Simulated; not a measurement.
# RhMgSi4Ag4Nd2, PBE: a self-consistent calculation at fixed positions

Program: an electronic-structure code (development build), plane waves with its own PAW datasets. The cell is a stack of two films. It was generated, and needn't be a real material.

## Input

Lengths are in Å, energies in eV and positions fractional. Keys for the starting density, mixing and convergence are left out.

```yaml
crystal:
  lattice:
    - [3.568922, -0.008036, 0.139407]
    - [0.008036, -3.641226, 0.057003]
    - [0.654607, -0.267666, 16.865874]
  atoms:
    - { symbol: Rh, position: [0.912278, 0.254782, 0.034901] }
    - { symbol: Mg, position: [0.391325, 0.834794, 0.093693] }
    - { symbol: Si, position: [0.456701, 0.773496, 0.413849] }
    - { symbol: Si, position: [0.961166, 0.303894, 0.831118] }
    - { symbol: Si, position: [0.493559, 0.784332, 0.212423] }
    - { symbol: Si, position: [0.968026, 0.299957, 0.62726] }
    - { symbol: Ag, position: [0.458977, 0.285604, 0.51599] }
    - { symbol: Ag, position: [0.958323, 0.789827, 0.935661] }
    - { symbol: Ag, position: [0.962265, 0.799676, 0.51993] }
    - { symbol: Ag, position: [0.464975, 0.267431, 0.934744] }
    - { symbol: Nd, position: [0.983976, 0.294852, 0.313375] }
    - { symbol: Nd, position: [0.495046, 0.816191, 0.728178] }
kpoints:
  mp_grid: { grid: [5, 5, 1], shift: [0.0, 0.0, 0.0] }
magnetization:
  spin_polarized: false
scf:
  occupations: { method: fermi_dirac }
  lower_state_search: "off"
hamiltonian:
  pseudopotentials: { kind: paw }
  xc: pbe
basis:
  ecutwfc: 420
```

## Result

- Free energy: -55886.3828 eV per cell, -4657.1986 eV per atom (its zero depends on the PAW datasets)
- Energy extrapolated to zero smearing: -55885.8460 eV per cell
- Valence electrons: 147
- k-points at the start of the run: 13
- Spin: not polarised

Electrons near each atom are the smooth valence density's integral over a sphere (radii in Å: Rh 1.40, Mg 1.40, Si 1.40, Ag 1.40, Nd 1.40). The spheres may overlap, only waves up to 11 Å⁻¹ are summed, and the values aren't ionic charges.

| Atom | Electrons |
|---|---|
| Rh 1 | 16.58 |
| Mg 2 | 9.45 |
| Si 3 | 3.48 |
| Si 4 | 3.46 |
| Si 5 | 3.24 |
| Si 6 | 3.40 |
| Ag 7 | 18.58 |
| Ag 8 | 18.70 |
| Ag 9 | 18.58 |
| Ag 10 | 18.75 |
| Nd 11 | 11.60 |
| Nd 12 | 11.60 |

Long-wave Fourier components of the smooth valence density, as its integral over the cell times exp(-iG·r), in electrons:

| h k l | d, Å | Re | Im |
|---|---|---|---|
| 0 0 1 | 16.821 | 11.4 | 11.3 |
| 0 0 2 | 8.411 | 53.5 | 9.04 |
| 0 0 3 | 5.607 | 2.10 | 19.9 |
| 0 0 4 | 4.205 | 33.0 | -1.51 |
| 0 1 0 | 3.640 | 7.32 | -6.64 |
| 0 1 1 | 3.581 | -4.50 | -2.26 |
| 1 0 0 | 3.561 | 4.29 | 2.65 |
| 1 0 1 | 3.540 | 2.22 | -5.77 |
| 0 1 -1 | 3.535 | 12.3 | -7.82 |
| 1 0 -1 | 3.430 | 5.01 | 11.6 |
| 0 1 2 | 3.379 | 10.2 | -14.9 |
| 1 0 2 | 3.374 | 6.37 | 10.0 |
| 0 0 5 | 3.364 | -44.2 | 32.3 |
| 0 1 -2 | 3.303 | -5.70 | -5.34 |

This state isn't known to be the ground state.
